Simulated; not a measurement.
# FeO2, r2SCAN: a self-consistent calculation at fixed positions

Program: an electronic-structure code (development build), plane waves with its own PAW datasets. The cell is a known structure type with other elements put in, then strained and with its atoms displaced. It was generated, and needn't be a real material.

## Input

Lengths are in Å, energies in eV and positions fractional. Keys for the starting density, mixing and convergence are left out.

```yaml
crystal:
  lattice:
    - [0.06765, 2.421408, 2.383723]
    - [2.301135, 0.059595, 2.391777]
    - [2.208679, 2.337007, 0.152051]
  atoms:
    - { symbol: Fe, position: [0.983068, 0.993363, 0.013426] }
    - { symbol: O, position: [0.26855, 0.167856, 0.253546] }
    - { symbol: O, position: [0.697885, 0.754885, 0.754227] }
kpoints:
  mp_grid: { grid: [7, 7, 7], shift: [0.0, 0.5, 0.0] }
magnetization:
  spin_polarized: true
scf:
  occupations: { method: gaussian, width: 0.0293 }
hamiltonian:
  pseudopotentials: { kind: paw }
  xc: r2scan
basis:
  ecutwfc: 500
```

## Result

- Free energy: -5619.9128 eV per cell, -1873.3043 eV per atom (its zero depends on the PAW datasets)
- Energy extrapolated to zero smearing: -5619.9128 eV per cell
- Valence electrons: 28
- k-points at the start of the run: 172
- Spin: collinear
- Total spin moment of the cell: about 0.0 μB

Electrons near each atom are the smooth valence density's integral over a sphere (radii in Å: Fe 1.40, O 0.95). The spheres may overlap, only waves up to 11 Å⁻¹ are summed, and the values aren't ionic charges. The spin moments are the program's own, from other spheres that don't overlap.

| Atom | Electrons | Spin moment, μB |
|---|---|---|
| Fe 1 | 16.91 | -0.10 |
| O 2 | 5.72 | 0.06 |
| O 3 | 5.73 | 0.04 |

Long-wave Fourier components of the smooth valence density, as its integral over the cell times exp(-iG·r), in electrons:

| h k l | d, Å | Re | Im |
|---|---|---|---|
| 1 1 1 | 2.752 | 10.3 | 0.56 |
| 0 1 0 | 2.665 | 12.6 | 0.96 |
| 1 0 0 | 2.642 | 8.66 | 0.93 |
| 0 0 1 | 2.520 | 10.1 | -0.85 |
| 1 0 1 | 2.346 | 2.56 | -0.37 |
| 1 1 0 | 2.304 | 2.69 | -1.04 |
| 0 1 1 | 2.217 | 2.73 | -1.84 |
| 2 1 1 | 1.698 | 11.1 | 3.07 |
| 1 2 1 | 1.657 | 10.3 | 2.96 |
| 1 -1 0 | 1.623 | 10.3 | -0.08 |
| 1 1 2 | 1.600 | 10.4 | 1.08 |
| 0 1 -1 | 1.595 | 10.2 | 1.84 |
| 1 0 -1 | 1.544 | 9.74 | 1.65 |
| 2 2 1 | 1.438 | 5.73 | 1.36 |

This state isn't known to be the ground state.
